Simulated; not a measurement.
# MgBiLi2, a composed functional: a self-consistent calculation at fixed positions

Program: an electronic-structure code (development build), plane waves with its own PAW datasets. The cell is a known structure type with other elements put in, then strained and with its atoms displaced. It was generated, and needn't be a real material.

## Input

Lengths are in Å, energies in eV and positions fractional. Keys for the starting density, mixing and convergence are left out.

```yaml
crystal:
  lattice:
    - [-0.003831, 3.381172, 3.24607]
    - [3.569634, -0.087414, 3.329653]
    - [3.455207, 3.350329, 0.027012]
  atoms:
    - { symbol: Mg, position: [0.010264, 0.006923, 0.978067] }
    - { symbol: Bi, position: [0.511982, 0.504566, 0.515703] }
    - { symbol: Li, position: [0.263112, 0.223405, 0.25791] }
    - { symbol: Li, position: [0.736806, 0.794325, 0.73754] }
kpoints:
  mp_grid: { grid: [3, 3, 3], shift: [0, 0, 0] }
magnetization:
  spin_polarized: false
scf:
  occupations: { method: fermi_dirac, width: 0.0639 }
hamiltonian:
  pseudopotentials: { kind: paw }
  xc:
    exchange: pbe
    correlation: pbe
    exx: { coeff: 0.282, omega: 0.297 }
basis:
  ecutwfc: 420
```

## Result

The hybrid ran on the mesh above. Its free energy and density were then corrected to a 5×5×5 mesh, by adding the change that a PBE run showed between the two meshes.

- Free energy: -14735.8024 eV per cell, -3683.9506 eV per atom (its zero depends on the PAW datasets)
- Valence electrons: 31
- k-points at the start of the run: 14
- Spin: not polarised

Electrons near each atom are the smooth valence density's integral over a sphere (radii in Å: Mg 1.40, Bi 1.40, Li 1.40). The spheres may overlap, only waves up to 11 Å⁻¹ are summed, and the values aren't ionic charges.

| Atom | Electrons |
|---|---|
| Mg 1 | 8.86 |
| Bi 2 | 12.96 |
| Li 3 | 2.72 |
| Li 4 | 2.72 |

Long-wave Fourier components of the smooth valence density, as its integral over the cell times exp(-iG·r), in electrons:

| h k l | d, Å | Re | Im |
|---|---|---|---|
| 0 1 0 | 4.029 | -1.39 | -0.10 |
| 1 0 0 | 3.897 | -2.56 | 0.25 |
| 1 1 1 | 3.896 | -2.33 | 2.27 |
| 0 0 1 | 3.857 | -2.47 | 2.05 |
| 0 1 1 | 3.511 | 12.7 | -0.31 |
| 1 0 1 | 3.408 | 12.4 | -1.08 |
| 1 1 0 | 3.273 | 12.1 | -1.48 |
| 1 -1 0 | 2.488 | 15.8 | -0.24 |
| 1 2 1 | 2.433 | 15.4 | -1.76 |
| 1 1 2 | 2.405 | 15.1 | -0.76 |
| 0 1 -1 | 2.380 | 15.1 | -0.96 |
| 1 0 -1 | 2.357 | 15.1 | -1.18 |
| 2 1 1 | 2.342 | 14.9 | -1.89 |
| 0 2 1 | 2.141 | 0.03 | 1.17 |

This state isn't known to be the ground state.
